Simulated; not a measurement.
# Ho2B4Co6, PBE +U: a self-consistent calculation at fixed positions

Program: an electronic-structure code (development build), plane waves with its own PAW datasets. The cell is a known structure type with other elements put in, at an estimated volume. It was generated, and needn't be a real material.

## Input

Lengths are in Å, energies in eV and positions fractional. Keys for the starting density, mixing and convergence are left out.

```yaml
crystal:
  lattice:
    - [2.48861174, 4.31039848, 0.0]
    - [-4.97722349, 8.62079697, 0.0]
    - [0.0, 0.0, 3.01066603]
  atoms:
    - { symbol: Ho, position: [0.0, 0.0, 0.0] }
    - { symbol: Ho, position: [0.0, 0.5, 0.0] }
    - { symbol: B, position: [0.3333, 0.1667, 0.0] }
    - { symbol: B, position: [0.3333, 0.6667, 0.0] }
    - { symbol: B, position: [0.6666, 0.33335, 0.0] }
    - { symbol: B, position: [0.6666, 0.83335, 0.0] }
    - { symbol: Co, position: [0.5, 0.25, 0.5] }
    - { symbol: Co, position: [0.5, 0.75, 0.5] }
    - { symbol: Co, position: [0.5, 0.0, 0.5] }
    - { symbol: Co, position: [0.5, 0.5, 0.5] }
    - { symbol: Co, position: [0.0, 0.25, 0.5] }
    - { symbol: Co, position: [0.0, 0.75, 0.5] }
kpoints:
  mp_grid: { grid: [4, 2, 6], shift: [0.0, 0.5, 0.0] }
magnetization:
  spin_polarized: true
scf:
  occupations: { method: fermi_dirac, width: 0.0145 }
hamiltonian:
  pseudopotentials: { kind: paw }
  xc: pbe
  hubbard:
    projectors: all-electron-ortho-atomic
    sites:
      - { species: Co, l: d, u_eff: 2.5 }
      - { species: Ho, l: f, u_eff: 3.65 }
basis:
  ecutwfc: 420
```

## Result

- Free energy: -54012.1376 eV per cell, -4501.0115 eV per atom (its zero depends on the PAW datasets)
- Energy extrapolated to zero smearing: -54012.1363 eV per cell
- Valence electrons: 156
- k-points at the start of the run: 24 (the crystal's symmetry wasn't imposed)
- Spin: collinear
- Total spin moment of the cell: about 8.0 μB

Electrons near each atom are the smooth valence density's integral over a sphere (radii in Å: Ho 1.40, B 1.15, Co 1.39). The spheres may overlap, only waves up to 11 Å⁻¹ are summed, and the values aren't ionic charges. The spin moments are the program's own, from other spheres that don't overlap.

| Atom | Electrons | Spin moment, μB |
|---|---|---|
| Ho 1 | 18.91 | 3.97 |
| Ho 2 | 18.91 | 4.02 |
| B 3 | 3.04 | -0.01 |
| B 4 | 3.04 | 0.01 |
| B 5 | 3.04 | 0.01 |
| B 6 | 3.04 | -0.01 |
| Co 7 | 17.45 | 0.68 |
| Co 8 | 17.45 | -0.71 |
| Co 9 | 17.45 | 0.60 |
| Co 10 | 17.45 | -0.64 |
| Co 11 | 17.45 | -0.70 |
| Co 12 | 17.45 | 0.68 |

Long-wave Fourier components of the smooth valence density, as its integral over the cell times exp(-iG·r), in electrons:

| h k l | d, Å | Re | Im |
|---|---|---|---|
| 0 2 0 | 4.310 | -0.38 | 0.00 |
| 1 0 0 | 4.310 | -0.38 | 0.00 |
| 1 2 0 | 4.310 | -0.38 | 0.00 |
| 0 0 1 | 3.011 | -43.6 | 0.00 |
| 1 -2 0 | 2.489 | 4.07 | 0.00 |
| 1 4 0 | 2.489 | 4.07 | 0.00 |
| 2 2 0 | 2.489 | 4.07 | 0.00 |
| 0 2 1 | 2.468 | 43.6 | 0.00 |
| 0 2 -1 | 2.468 | 43.6 | 0.00 |
| 1 0 1 | 2.468 | 43.6 | -0.01 |
| 1 0 -1 | 2.468 | 43.6 | -0.01 |
| 1 2 1 | 2.468 | 43.6 | 0.00 |
| 1 2 -1 | 2.468 | 43.6 | 0.00 |
| 0 4 0 | 2.155 | 79.6 | 0.00 |

This state isn't known to be the ground state. An open f shell has many self-consistent states, and a run often ends in a higher one.
